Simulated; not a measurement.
# O4Pd2H2, PBE: a self-consistent calculation at fixed positions

Program: an electronic-structure code (development build), plane waves with its own PAW datasets. The cell is a known structure type with other elements put in, then strained and with its atoms displaced. It was generated, and needn't be a real material.

## Input

Lengths are in Å, energies in eV and positions fractional. Keys for the starting density, mixing and convergence are left out.

```yaml
crystal:
  lattice:
    - [5.470052, -0.04866, 0.029254]
    - [-0.029677, 3.341306, 0.043263]
    - [-1.295058, 0.060401, 3.688909]
  atoms:
    - { symbol: O, position: [0.585569, 0.745733, 0.744149] }
    - { symbol: O, position: [0.4354, 0.243988, 0.255828] }
    - { symbol: Pd, position: [0.177953, 0.732247, 0.333992] }
    - { symbol: Pd, position: [0.806618, 0.226761, 0.673138] }
    - { symbol: O, position: [0.062034, 0.68862, 0.774479] }
    - { symbol: O, position: [0.931723, 0.237644, 0.20288] }
    - { symbol: H, position: [0.58468, 0.749408, 0.983364] }
    - { symbol: H, position: [0.407176, 0.241713, 0.986204] }
kpoints:
  mp_grid: { grid: [4, 5, 5], shift: [0.0, 0.0, 0.5] }
magnetization:
  spin_polarized: false
scf:
  occupations: { method: fermi_dirac }
  lower_state_search: "off"
hamiltonian:
  pseudopotentials: { kind: paw }
  xc: pbe
basis:
  ecutwfc: 420
```

## Result

- Free energy: -16238.9888 eV per cell, -2029.8736 eV per atom (its zero depends on the PAW datasets)
- Energy extrapolated to zero smearing: -16238.9168 eV per cell
- Valence electrons: 62
- k-points at the start of the run: 51
- Spin: not polarised

Electrons near each atom are the smooth valence density's integral over a sphere (radii in Å: O 0.95, Pd 1.40, H 0.66). The spheres may overlap, only waves up to 11 Å⁻¹ are summed, and the values aren't ionic charges.

| Atom | Electrons |
|---|---|
| O 1 | 5.86 |
| O 2 | 5.76 |
| Pd 3 | 17.45 |
| Pd 4 | 17.62 |
| O 5 | 5.62 |
| O 6 | 5.62 |
| H 7 | 1.15 |
| H 8 | 0.95 |

Long-wave Fourier components of the smooth valence density, as its integral over the cell times exp(-iG·r), in electrons:

| h k l | d, Å | Re | Im |
|---|---|---|---|
| 1 0 0 | 5.171 | 10.9 | 1.36 |
| 0 0 1 | 3.695 | -9.71 | 0.54 |
| 1 0 -1 | 3.615 | 17.9 | 0.99 |
| 0 1 0 | 3.340 | -0.89 | -0.24 |
| 1 -1 0 | 2.816 | -20.0 | 2.17 |
| 1 1 0 | 2.795 | 17.5 | 4.17 |
| 1 0 1 | 2.628 | -20.0 | 0.04 |
| 2 0 0 | 2.585 | -3.49 | -1.75 |
| 2 0 -1 | 2.543 | 8.66 | 3.24 |
| 0 1 1 | 2.511 | 1.85 | -0.74 |
| 1 -1 -1 | 2.493 | 15.9 | 0.37 |
| 0 1 -1 | 2.446 | -2.18 | -1.21 |
| 1 1 -1 | 2.416 | -14.2 | -1.36 |
| 1 1 1 | 2.080 | -1.68 | -2.24 |

This state isn't known to be the ground state.
